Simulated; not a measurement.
# Be2Li2P2, PBE: a self-consistent calculation at fixed positions

Program: an electronic-structure code (development build), plane waves with its own PAW datasets. The cell matches entry 9008325 of the Crystallography Open Database, at 0.997 times its volume per atom.

## Input

Lengths are in Å, energies in eV and positions fractional. Keys for the starting density, mixing and convergence are left out.

```yaml
crystal:
  lattice:
    - [3.613803, 0.0, 0.0]
    - [0.0, 3.613803, 0.0]
    - [0.0, 0.0, 6.026668]
  atoms:
    - { symbol: Be, position: [0.0, 0.0, 0.0] }
    - { symbol: Be, position: [0.5, 0.5, 0.0] }
    - { symbol: Li, position: [0.5, 0.0, 0.659] }
    - { symbol: Li, position: [0.0, 0.5, 0.341] }
    - { symbol: P, position: [0.5, 0.0, 0.219] }
    - { symbol: P, position: [0.0, 0.5, 0.781] }
kpoints:
  mp_grid: { grid: [5, 5, 3], shift: [0.5, 0.5, 0.0] }
magnetization:
  spin_polarized: false
scf:
  occupations: { method: fermi_dirac }
  lower_state_search: "off"
hamiltonian:
  pseudopotentials: { kind: paw }
  xc: pbe
basis:
  ecutwfc: 420
```

## Result

- Free energy: -2109.8757 eV per cell, -351.6459 eV per atom (its zero depends on the PAW datasets)
- Energy extrapolated to zero smearing: -2109.8757 eV per cell
- Valence electrons: 20
- k-points at the start of the run: 12
- Spin: not polarised

Electrons near each atom are the smooth valence density's integral over a sphere (radii in Å: Be 1.31, Li 1.40, P 1.39). The spheres may overlap, only waves up to 11 Å⁻¹ are summed, and the values aren't ionic charges.

| Atom | Electrons |
|---|---|
| Be 1 | 2.21 |
| Be 2 | 2.21 |
| Li 3 | 2.77 |
| Li 4 | 2.77 |
| P 5 | 4.75 |
| P 6 | 4.75 |

Long-wave Fourier components of the smooth valence density, as its integral over the cell times exp(-iG·r), in electrons:

| h k l | d, Å | Re | Im |
|---|---|---|---|
| 0 0 1 | 6.027 | 1.73 | 0.00 |
| 0 1 1 | 3.099 | 0.00 | -0.74 |
| 0 1 -1 | 3.099 | 0.00 | 0.74 |
| 1 0 1 | 3.099 | 0.00 | 0.74 |
| 1 0 -1 | 3.099 | 0.00 | -0.74 |
| 0 0 2 | 3.013 | -3.84 | 0.00 |
| 1 1 0 | 2.555 | -5.07 | 0.00 |
| 1 -1 0 | 2.555 | -5.07 | 0.00 |
| 1 1 1 | 2.353 | 1.88 | 0.00 |
| 1 1 -1 | 2.353 | 1.88 | 0.00 |
| 1 -1 1 | 2.353 | 1.88 | 0.00 |
| 1 -1 -1 | 2.353 | 1.88 | 0.00 |
| 0 1 2 | 2.314 | 0.00 | -3.57 |
| 0 1 -2 | 2.314 | 0.00 | 3.57 |

This state isn't known to be the ground state.
